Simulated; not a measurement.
# F12Ag2Mn2, a composed functional: a self-consistent calculation at fixed positions

Program: an electronic-structure code (development build), plane waves with its own PAW datasets. The cell is a known structure type with other elements put in, at an estimated volume. It was generated, and needn't be a real material.

## Input

Lengths are in Å, energies in eV and positions fractional. Keys for the starting density, mixing and convergence are left out.

```yaml
crystal:
  lattice:
    - [2.42523308, 4.38785256, 0.0]
    - [-5.05131152, 0.0, 0.0]
    - [-2.27893251, -1.28432799, 9.6851722]
  atoms:
    - { symbol: F, position: [0.3599, 0.9432, 0.1337] }
    - { symbol: F, position: [0.6401, 0.0568, 0.8663] }
    - { symbol: F, position: [0.0299, 0.4812, 0.364] }
    - { symbol: F, position: [0.9701, 0.5188, 0.636] }
    - { symbol: Ag, position: [0.5, 0.5, 0.5] }
    - { symbol: F, position: [0.7533, 0.8751, 0.3644] }
    - { symbol: F, position: [0.2467, 0.1249, 0.6356] }
    - { symbol: Ag, position: [0.0, 0.0, 0.0] }
    - { symbol: F, position: [0.427, 0.178, 0.3679] }
    - { symbol: F, position: [0.573, 0.822, 0.6321] }
    - { symbol: F, position: [0.9785, 0.2632, 0.1323] }
    - { symbol: F, position: [0.0215, 0.7368, 0.8677] }
    - { symbol: F, position: [0.6546, 0.5465, 0.1375] }
    - { symbol: F, position: [0.3454, 0.4535, 0.8625] }
    - { symbol: Mn, position: [0.70029, 0.21634, 0.25005] }
    - { symbol: Mn, position: [0.29971, 0.78366, 0.74995] }
kpoints:
  mp_grid: { grid: [4, 4, 2], shift: [0.5, 0.0, 0.5] }
magnetization:
  spin_polarized: false
scf:
  occupations: { method: fermi_dirac }
  lower_state_search: "off"
hamiltonian:
  pseudopotentials: { kind: paw }
  xc:
    exchange: { pbe: { weight: 1.0, kappa: 0.467, mu: 0.1278 } }
    correlation: lda
basis:
  ecutwfc: 420
```

## Result

- Free energy: -32598.4303 eV per cell, -2037.4019 eV per atom (its zero depends on the PAW datasets)
- Energy extrapolated to zero smearing: -32598.0857 eV per cell
- Valence electrons: 152
- k-points at the start of the run: 16
- Spin: not polarised

Electrons near each atom are the smooth valence density's integral over a sphere (radii in Å: F 0.96, Ag 1.40, Mn 1.40). The spheres may overlap, only waves up to 11 Å⁻¹ are summed, and the values aren't ionic charges.

| Atom | Electrons |
|---|---|
| F 1 | 6.65 |
| F 2 | 6.65 |
| F 3 | 6.62 |
| F 4 | 6.62 |
| Ag 5 | 17.90 |
| F 6 | 6.65 |
| F 7 | 6.65 |
| Ag 8 | 17.91 |
| F 9 | 6.64 |
| F 10 | 6.64 |
| F 11 | 6.64 |
| F 12 | 6.64 |
| F 13 | 6.62 |
| F 14 | 6.62 |
| Mn 15 | 15.28 |
| Mn 16 | 15.28 |

Long-wave Fourier components of the smooth valence density, as its integral over the cell times exp(-iG·r), in electrons:

| h k l | d, Å | Re | Im |
|---|---|---|---|
| 0 0 2 | 4.843 | -2.49 | 0.00 |
| 0 1 0 | 4.377 | 5.54 | 0.00 |
| 1 0 0 | 4.350 | -8.59 | 0.00 |
| 1 -1 -1 | 4.268 | 3.01 | 0.00 |
| 0 1 1 | 4.217 | -1.08 | 0.00 |
| 1 -1 0 | 4.184 | -0.15 | 0.00 |
| 1 0 -1 | 4.179 | -0.21 | 0.00 |
| 0 1 -1 | 3.794 | 54.5 | 0.00 |
| 1 0 1 | 3.786 | 53.2 | 0.00 |
| 1 -1 -2 | 3.675 | 52.3 | 0.00 |
| 1 -1 1 | 3.522 | -4.40 | 0.00 |
| 0 1 2 | 3.501 | -4.41 | 0.00 |
| 1 0 -2 | 3.471 | 8.87 | 0.00 |
| 0 0 3 | 3.228 | 0.05 | 0.00 |

This state isn't known to be the ground state.
